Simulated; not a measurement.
# O4Li10Cu2Rh2, PBE +U: a self-consistent calculation at fixed positions

Program: an electronic-structure code (development build), plane waves with its own PAW datasets. The cell is a known structure type with other elements put in, at an estimated volume. It was generated, and needn't be a real material.

## Input

Lengths are in Å, energies in eV and positions fractional. Keys for the starting density, mixing and convergence are left out.

```yaml
crystal:
  lattice:
    - [3.96241623, 3.96241623, 0.0]
    - [0.0, 3.96241623, 7.13400416]
    - [3.96241623, 0.0, 7.13400416]
  atoms:
    - { symbol: O, position: [0.3901, 0.6099, 0.6099] }
    - { symbol: O, position: [0.8901, 0.1099, 0.1099] }
    - { symbol: O, position: [0.1099, 0.8901, 0.8901] }
    - { symbol: O, position: [0.6099, 0.3901, 0.3901] }
    - { symbol: Li, position: [0.1189, 0.8811, 0.3811] }
    - { symbol: Li, position: [0.6189, 0.3811, 0.8811] }
    - { symbol: Li, position: [0.1189, 0.3811, 0.8811] }
    - { symbol: Li, position: [0.6189, 0.8811, 0.3811] }
    - { symbol: Li, position: [0.3811, 0.6189, 0.1189] }
    - { symbol: Li, position: [0.8811, 0.1189, 0.6189] }
    - { symbol: Li, position: [0.3811, 0.1189, 0.6189] }
    - { symbol: Li, position: [0.8811, 0.6189, 0.1189] }
    - { symbol: Cu, position: [0.0, 0.0, 0.0], spin: 1.0 }
    - { symbol: Cu, position: [0.5, 0.5, 0.5], spin: 1.0 }
    - { symbol: Li, position: [0.25, 0.75, 0.75] }
    - { symbol: Li, position: [0.75, 0.25, 0.25] }
    - { symbol: Rh, position: [0.25, 0.25, 0.25], spin: -1.0 }
    - { symbol: Rh, position: [0.75, 0.75, 0.75], spin: -1.0 }
kpoints:
  mp_grid: { grid: [4, 4, 4], shift: [0.0, 0.0, 0.0] }
magnetization:
  spin_polarized: true
scf:
  occupations: { method: cold, width: 0.2874 }
hamiltonian:
  pseudopotentials: { kind: paw }
  xc: pbe
  hubbard:
    projectors: all-electron-ortho-atomic
    sites: [{ species: Cu, l: d, u_eff: 3.77 }]
basis:
  ecutwfc: 420
```

## Result

- Free energy: -30372.7520 eV per cell, -1687.3751 eV per atom (its zero depends on the PAW datasets)
- Energy extrapolated to zero smearing: -30372.8477 eV per cell
- Valence electrons: 126
- k-points at the start of the run: 13
- Spin: collinear
- Total spin moment of the cell: about -1.4 μB

Electrons near each atom are the smooth valence density's integral over a sphere (radii in Å: O 0.95, Li 1.40, Cu 1.40, Rh 1.40). The spheres may overlap, only waves up to 11 Å⁻¹ are summed, and the values aren't ionic charges. The spin moments are the program's own, from other spheres that don't overlap.

| Atom | Electrons | Spin moment, μB |
|---|---|---|
| O 1 | 5.89 | -0.02 |
| O 2 | 5.89 | -0.02 |
| O 3 | 5.89 | -0.02 |
| O 4 | 5.89 | -0.02 |
| Li 5 | 3.22 | 0.00 |
| Li 6 | 3.22 | 0.00 |
| Li 7 | 3.22 | 0.00 |
| Li 8 | 3.22 | 0.00 |
| Li 9 | 3.22 | 0.00 |
| Li 10 | 3.22 | 0.00 |
| Li 11 | 3.22 | 0.00 |
| Li 12 | 3.22 | 0.00 |
| Cu 13 | 21.03 | -0.02 |
| Cu 14 | 21.03 | -0.02 |
| Li 15 | 3.28 | 0.00 |
| Li 16 | 3.28 | 0.00 |
| Rh 17 | 16.18 | -0.55 |
| Rh 18 | 16.18 | -0.55 |

Long-wave Fourier components of the smooth valence density, as its integral over the cell times exp(-iG·r), in electrons:

| h k l | d, Å | Re | Im |
|---|---|---|---|
| 0 1 1 | 7.134 | 1.86 | 0.00 |
| 1 0 1 | 3.962 | 31.2 | 0.00 |
| 1 1 0 | 3.962 | 31.2 | 0.00 |
| 0 2 2 | 3.567 | 25.0 | 0.00 |
| 1 2 1 | 3.464 | 54.5 | 0.00 |
| 1 0 -1 | 3.464 | 54.5 | 0.00 |
| 1 1 2 | 3.464 | 54.5 | 0.00 |
| 1 -1 0 | 3.464 | 54.5 | 0.00 |
| 0 1 -1 | 2.802 | 54.9 | 0.00 |
| 2 1 1 | 2.802 | 54.9 | 0.00 |
| 1 2 3 | 2.651 | -3.75 | 0.00 |
| 1 3 2 | 2.651 | -3.75 | 0.00 |
| 1 -2 -1 | 2.651 | -3.75 | 0.00 |
| 1 -1 -2 | 2.651 | -3.75 | 0.00 |

This state isn't known to be the ground state.
